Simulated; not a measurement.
# Si4N6Na2Bi2Br4Cu2S2, a composed functional: a self-consistent calculation at fixed positions

Program: an electronic-structure code (development build), plane waves with its own PAW datasets. The cell is a stack of two films. It was generated, and needn't be a real material.

## Input

Lengths are in Å, energies in eV and positions fractional. Keys for the starting density, mixing and convergence are left out.

```yaml
crystal:
  lattice:
    - [4.589986, -0.08598, 0.092584]
    - [0.175704, -9.261812, -0.08301]
    - [0.202437, 0.088818, 9.975956]
  atoms:
    - { symbol: Si, position: [0.712354, 0.001088, 0.216434] }
    - { symbol: Si, position: [0.228914, 0.162428, 0.094238] }
    - { symbol: Si, position: [0.724044, 0.661345, 0.221876] }
    - { symbol: Si, position: [0.217744, 0.50931, 0.096382] }
    - { symbol: "N", position: [0.338822, 0.054052, 0.221353] }
    - { symbol: "N", position: [0.847203, 0.109887, 0.094725] }
    - { symbol: "N", position: [0.350879, 0.607328, 0.219249] }
    - { symbol: "N", position: [0.846142, 0.559476, 0.089416] }
    - { symbol: "N", position: [0.243895, 0.33366, 0.120196] }
    - { symbol: "N", position: [0.743691, 0.839168, 0.1913] }
    - { symbol: Na, position: [0.754545, 0.326394, 0.216777] }
    - { symbol: Na, position: [0.245902, 0.833759, 0.097876] }
    - { symbol: Bi, position: [0.673047, 0.076974, 0.907757] }
    - { symbol: Bi, position: [0.686132, 0.577385, 0.435697] }
    - { symbol: Br, position: [0.684457, 0.762932, 0.849352] }
    - { symbol: Br, position: [0.672538, 0.269681, 0.494491] }
    - { symbol: Br, position: [0.67037, 0.891266, 0.492332] }
    - { symbol: Br, position: [0.675453, 0.385939, 0.848166] }
    - { symbol: Cu, position: [0.170194, 0.830086, 0.671198] }
    - { symbol: Cu, position: [0.174231, 0.327186, 0.673144] }
    - { symbol: S, position: [0.167886, 0.078835, 0.748465] }
    - { symbol: S, position: [0.186573, 0.577529, 0.597746] }
kpoints:
  mp_grid: { grid: [4, 2, 2], shift: [0.5, 0.0, 0.5] }
magnetization:
  spin_polarized: false
scf:
  occupations: { method: cold, width: 0.0884 }
  lower_state_search: "off"
hamiltonian:
  pseudopotentials: { kind: paw }
  xc: { exchange: { rpw86: 0.45, rpbe: 0.55 }, correlation: lyp }
basis:
  ecutwfc: 420
```

## Result

- Free energy: -59056.1106 eV per cell, -2684.3687 eV per atom (its zero depends on the PAW datasets)
- Energy extrapolated to zero smearing: -59056.1075 eV per cell
- Valence electrons: 172
- k-points at the start of the run: 8
- Spin: not polarised

Electrons near each atom are the smooth valence density's integral over a sphere (radii in Å: Si 1.40, N 1.02, Na 1.40, Bi 1.40, Br 1.40, Cu 1.40, S 1.32). The spheres may overlap, only waves up to 11 Å⁻¹ are summed, and the values aren't ionic charges.

| Atom | Electrons |
|---|---|
| Si 1 | 5.64 |
| Si 2 | 5.25 |
| Si 3 | 5.50 |
| Si 4 | 5.25 |
| N 5 | 5.04 |
| N 6 | 5.24 |
| N 7 | 5.10 |
| N 8 | 5.07 |
| N 9 | 5.26 |
| N 10 | 5.35 |
| Na 11 | 8.45 |
| Na 12 | 8.40 |
| Bi 13 | 12.84 |
| Bi 14 | 12.84 |
| Br 15 | 6.03 |
| Br 16 | 6.03 |
| Br 17 | 6.03 |
| Br 18 | 6.03 |
| Cu 19 | 18.15 |
| Cu 20 | 18.14 |
| S 21 | 5.30 |
| S 22 | 5.23 |

Long-wave Fourier components of the smooth valence density, as its integral over the cell times exp(-iG·r), in electrons:

| h k l | d, Å | Re | Im |
|---|---|---|---|
| 0 0 1 | 9.969 | 2.75 | 6.43 |
| 0 1 0 | 9.256 | 0.65 | -0.29 |
| 0 1 -1 | 6.848 | 12.5 | -17.6 |
| 0 1 1 | 6.719 | 22.2 | 0.26 |
| 0 0 2 | 4.984 | -17.9 | -39.2 |
| 0 2 0 | 4.628 | -10.8 | 16.6 |
| 1 0 0 | 4.585 | 1.78 | -0.39 |
| 0 1 -2 | 4.424 | -5.19 | 2.27 |
| 0 1 2 | 4.354 | -1.26 | 5.30 |
| 1 0 1 | 4.232 | 22.9 | 23.2 |
| 0 2 -1 | 4.228 | 25.4 | 2.55 |
| 1 1 0 | 4.172 | 2.58 | -4.49 |
| 0 2 1 | 4.167 | -12.7 | -23.0 |
| 1 0 -1 | 4.102 | -28.7 | -5.90 |

This state isn't known to be the ground state.
